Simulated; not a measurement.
# RbH, PBE: a self-consistent calculation at fixed positions

Program: an electronic-structure code (development build), plane waves with its own PAW datasets. The cell matches entry 4106785 of the Crystallography Open Database, at 1.016 times its volume per atom.

## Input

Lengths are in Å, energies in eV and positions fractional. Keys for the starting density, mixing and convergence are left out.

```yaml
crystal:
  lattice:
    - [0.0, 3.02919, 3.02919]
    - [3.02919, 0.0, 3.02919]
    - [3.02919, 3.02919, 0.0]
  atoms:
    - { symbol: Rb, position: [0.0, 0.0, 0.0] }
    - { symbol: H, position: [0.5, 0.5, 0.5] }
kpoints:
  mp_grid: { grid: [5, 5, 5], shift: [0.0, 0.0, 0.0] }
magnetization:
  spin_polarized: false
scf:
  occupations: { method: fermi_dirac }
  lower_state_search: "off"
hamiltonian:
  pseudopotentials: { kind: paw }
  xc: pbe
basis:
  ecutwfc: 420
```

## Result

- Free energy: -3283.5421 eV per cell, -1641.7710 eV per atom (its zero depends on the PAW datasets)
- Energy extrapolated to zero smearing: -3283.5421 eV per cell
- Valence electrons: 10
- k-points at the start of the run: 10
- Spin: not polarised

Electrons near each atom are the smooth valence density's integral over a sphere (radii in Å: Rb 1.40, H 0.66). The spheres may overlap, only waves up to 11 Å⁻¹ are summed, and the values aren't ionic charges.

| Atom | Electrons |
|---|---|
| Rb 1 | 7.45 |
| H 2 | 0.60 |

Long-wave Fourier components of the smooth valence density, as its integral over the cell times exp(-iG·r), in electrons:

| h k l | d, Å | Re | Im |
|---|---|---|---|
| 0 0 1 | 3.498 | 4.01 | 0.00 |
| 0 1 0 | 3.498 | 4.01 | 0.00 |
| 1 0 0 | 3.498 | 4.01 | 0.00 |
| 1 1 1 | 3.498 | 4.01 | 0.00 |
| 0 1 1 | 3.029 | 5.11 | 0.00 |
| 1 0 1 | 3.029 | 5.11 | 0.00 |
| 1 1 0 | 3.029 | 5.11 | 0.00 |
| 0 1 -1 | 2.142 | 2.73 | 0.00 |
| 1 0 -1 | 2.142 | 2.73 | 0.00 |
| 1 1 2 | 2.142 | 2.73 | 0.00 |
| 1 -1 0 | 2.142 | 2.73 | 0.00 |
| 1 2 1 | 2.142 | 2.73 | 0.00 |
| 2 1 1 | 2.142 | 2.73 | 0.00 |
| 0 1 2 | 1.827 | 1.00 | 0.00 |

This state isn't known to be the ground state.
